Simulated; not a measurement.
# Y2Sn2Ga6Au2Se2Sb2, LDA: a self-consistent calculation at fixed positions

Program: an electronic-structure code (development build), plane waves with its own PAW datasets. The cell is a stack of two films. It was generated, and needn't be a real material.

## Input

Lengths are in Å, energies in eV and positions fractional. Keys for the starting density, mixing and convergence are left out.

```yaml
crystal:
  lattice:
    - [4.432674, -0.002426, 0.00198]
    - [2.214234, 3.839536, 0.000133]
    - [0.009325, -0.004663, 20.906649]
  atoms:
    - { symbol: "Y", position: [0.26461, 0.937696, 0.096473] }
    - { symbol: "Y", position: [0.257683, 0.920161, 0.375621] }
    - { symbol: Sn, position: [0.591507, 0.260166, 0.235725] }
    - { symbol: Sn, position: [0.933396, 0.598349, 0.517835] }
    - { symbol: Ga, position: [0.264741, 0.924603, 0.234809] }
    - { symbol: Ga, position: [0.265845, 0.926927, 0.520285] }
    - { symbol: Ga, position: [0.60412, 0.263273, 0.135683] }
    - { symbol: Ga, position: [0.942837, 0.582868, 0.421665] }
    - { symbol: Ga, position: [0.606838, 0.258851, 0.33416] }
    - { symbol: Ga, position: [0.943397, 0.583799, 0.049623] }
    - { symbol: Au, position: [0.106189, 0.33775, 0.835223] }
    - { symbol: Au, position: [0.088518, 0.349364, 0.62264] }
    - { symbol: Se, position: [0.418426, 0.675343, 0.942341] }
    - { symbol: Se, position: [0.766368, 0.016534, 0.729558] }
    - { symbol: Sb, position: [0.436729, 0.674857, 0.7277] }
    - { symbol: Sb, position: [0.76086, 0.994328, 0.936608] }
kpoints:
  mp_grid: { grid: [5, 5, 1], shift: [0.5, 0.5, 0.0] }
magnetization:
  spin_polarized: false
scf:
  occupations: { method: fermi_dirac, width: 0.0453 }
  lower_state_search: "off"
hamiltonian:
  pseudopotentials: { kind: paw }
  xc: lda
basis:
  ecutwfc: 420
```

## Result

- Free energy: -90647.8287 eV per cell, -5665.4893 eV per atom (its zero depends on the PAW datasets)
- Energy extrapolated to zero smearing: -90647.8038 eV per cell
- Valence electrons: 228
- k-points at the start of the run: 13
- Spin: not polarised

Electrons near each atom are the smooth valence density's integral over a sphere (radii in Å: Y 1.40, Sn 1.40, Ga 1.40, Au 1.40, Se 1.40, Sb 1.40). The spheres may overlap, only waves up to 11 Å⁻¹ are summed, and the values aren't ionic charges.

| Atom | Electrons |
|---|---|
| Y 1 | 9.18 |
| Y 2 | 9.22 |
| Sn 3 | 13.18 |
| Sn 4 | 13.08 |
| Ga 5 | 12.29 |
| Ga 6 | 12.22 |
| Ga 7 | 12.76 |
| Ga 8 | 12.85 |
| Ga 9 | 12.79 |
| Ga 10 | 12.11 |
| Au 11 | 17.68 |
| Au 12 | 17.88 |
| Se 13 | 15.15 |
| Se 14 | 15.09 |
| Sb 15 | 13.09 |
| Sb 16 | 13.15 |

Long-wave Fourier components of the smooth valence density, as its integral over the cell times exp(-iG·r), in electrons:

| h k l | d, Å | Re | Im |
|---|---|---|---|
| 0 0 1 | 20.907 | 0.54 | 3.00 |
| 0 0 2 | 10.453 | -2.67 | 1.76 |
| 0 0 3 | 6.969 | -0.27 | 0.86 |
| 0 0 4 | 5.227 | 7.88 | 10.0 |
| 0 0 5 | 4.181 | -15.7 | 17.4 |
| 1 0 0 | 3.841 | 5.23 | -7.98 |
| 0 1 0 | 3.841 | -0.45 | -3.13 |
| 1 1 0 | 3.837 | -2.74 | -4.18 |
| 1 0 1 | 3.779 | -17.7 | 31.5 |
| 0 1 -1 | 3.778 | 14.2 | 9.73 |
| 0 1 1 | 3.777 | -3.70 | -10.4 |
| 1 0 -1 | 3.777 | -23.5 | -12.0 |
| 1 1 1 | 3.775 | 23.7 | -10.9 |
| 1 1 -1 | 3.774 | 11.8 | 34.0 |

This state isn't known to be the ground state.
